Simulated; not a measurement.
# Sn4RuNi7Cd4, r2SCAN: a self-consistent calculation at fixed positions

Program: an electronic-structure code (development build), plane waves with its own PAW datasets. The cell is a crystal's, with a point defect. It was generated, and needn't be a real material.

## Input

Lengths are in Å, energies in eV and positions fractional. Keys for the starting density, mixing and convergence are left out.

```yaml
crystal:
  lattice:
    - [-3.507685, 3.508135, 6.592764]
    - [3.256495, -3.410729, 6.418466]
    - [3.367831, 3.445173, -0.038446]
  atoms:
    - { symbol: Sn, position: [0.013686, 0.996031, 0.037626] }
    - { symbol: Sn, position: [0.004071, 0.541214, 0.564637] }
    - { symbol: Sn, position: [0.519882, 0.965515, 0.455512] }
    - { symbol: Sn, position: [0.486359, 0.547201, 0.985605] }
    - { symbol: Ru, position: [0.110447, 0.113332, 0.500155], spin: 2.0 }
    - { symbol: Ni, position: [0.127721, 0.612733, 0.950376], spin: 2.0 }
    - { symbol: Ni, position: [0.593909, 0.121173, 0.961568], spin: 2.0 }
    - { symbol: Ni, position: [0.638912, 0.61911, 0.502433], spin: 2.0 }
    - { symbol: Ni, position: [0.333928, 0.396049, 0.542426], spin: 2.0 }
    - { symbol: Ni, position: [0.41385, 0.842955, 0.038498], spin: 2.0 }
    - { symbol: Ni, position: [0.882495, 0.364549, 0.930757], spin: 2.0 }
    - { symbol: Ni, position: [0.895131, 0.893756, 0.450588], spin: 2.0 }
    - { symbol: Cd, position: [0.228621, 0.274113, 0.987349] }
    - { symbol: Cd, position: [0.279261, 0.76724, 0.487425] }
    - { symbol: Cd, position: [0.753753, 0.295887, 0.486571] }
    - { symbol: Cd, position: [0.728399, 0.755731, 0.996162] }
kpoints:
  mp_grid: { grid: [3, 3, 4], shift: [0.5, 0.5, 0.0] }
magnetization:
  spin_polarized: true
scf:
  occupations: { method: fermi_dirac }
hamiltonian:
  pseudopotentials: { kind: paw }
  xc: r2scan
basis:
  ecutwfc: 500
```

## Result

- Free energy: -104028.5532 eV per cell, -6501.7846 eV per atom (its zero depends on the PAW datasets)
- Energy extrapolated to zero smearing: -104028.3941 eV per cell
- Valence electrons: 278
- k-points at the start of the run: 19
- Spin: collinear, with every site's spin moment under 0.01 μB

Electrons near each atom are the smooth valence density's integral over a sphere (radii in Å: Sn 1.40, Ru 1.40, Ni 1.38, Cd 1.40). The spheres may overlap, only waves up to 11 Å⁻¹ are summed, and the values aren't ionic charges.

| Atom | Electrons |
|---|---|
| Sn 1 | 12.25 |
| Sn 2 | 12.37 |
| Sn 3 | 12.24 |
| Sn 4 | 12.31 |
| Ru 5 | 14.94 |
| Ni 6 | 17.56 |
| Ni 7 | 17.16 |
| Ni 8 | 17.50 |
| Ni 9 | 17.28 |
| Ni 10 | 17.79 |
| Ni 11 | 17.37 |
| Ni 12 | 17.36 |
| Cd 13 | 18.77 |
| Cd 14 | 18.82 |
| Cd 15 | 18.77 |
| Cd 16 | 18.80 |

Long-wave Fourier components of the smooth valence density, as its integral over the cell times exp(-iG·r), in electrons:

| h k l | d, Å | Re | Im |
|---|---|---|---|
| 1 0 0 | 7.901 | -1.99 | -1.34 |
| 0 1 0 | 7.624 | -8.77 | 13.8 |
| 1 1 0 | 6.502 | -2.94 | -11.6 |
| 1 -1 0 | 4.834 | -2.54 | 20.3 |
| 0 0 1 | 4.816 | 2.10 | 10.0 |
| 1 0 1 | 4.128 | -3.11 | 2.53 |
| 0 1 -1 | 4.125 | -11.2 | 21.2 |
| 1 0 -1 | 4.097 | -8.32 | -9.74 |
| 0 1 1 | 4.021 | 14.6 | -27.1 |
| 2 1 0 | 4.011 | 22.4 | 10.0 |
| 2 0 0 | 3.950 | -11.5 | -4.37 |
| 1 1 -1 | 3.902 | -23.9 | 11.2 |
| 1 2 0 | 3.901 | 9.71 | 2.97 |
| 1 1 1 | 3.839 | -37.2 | -6.67 |

This state isn't known to be the ground state.
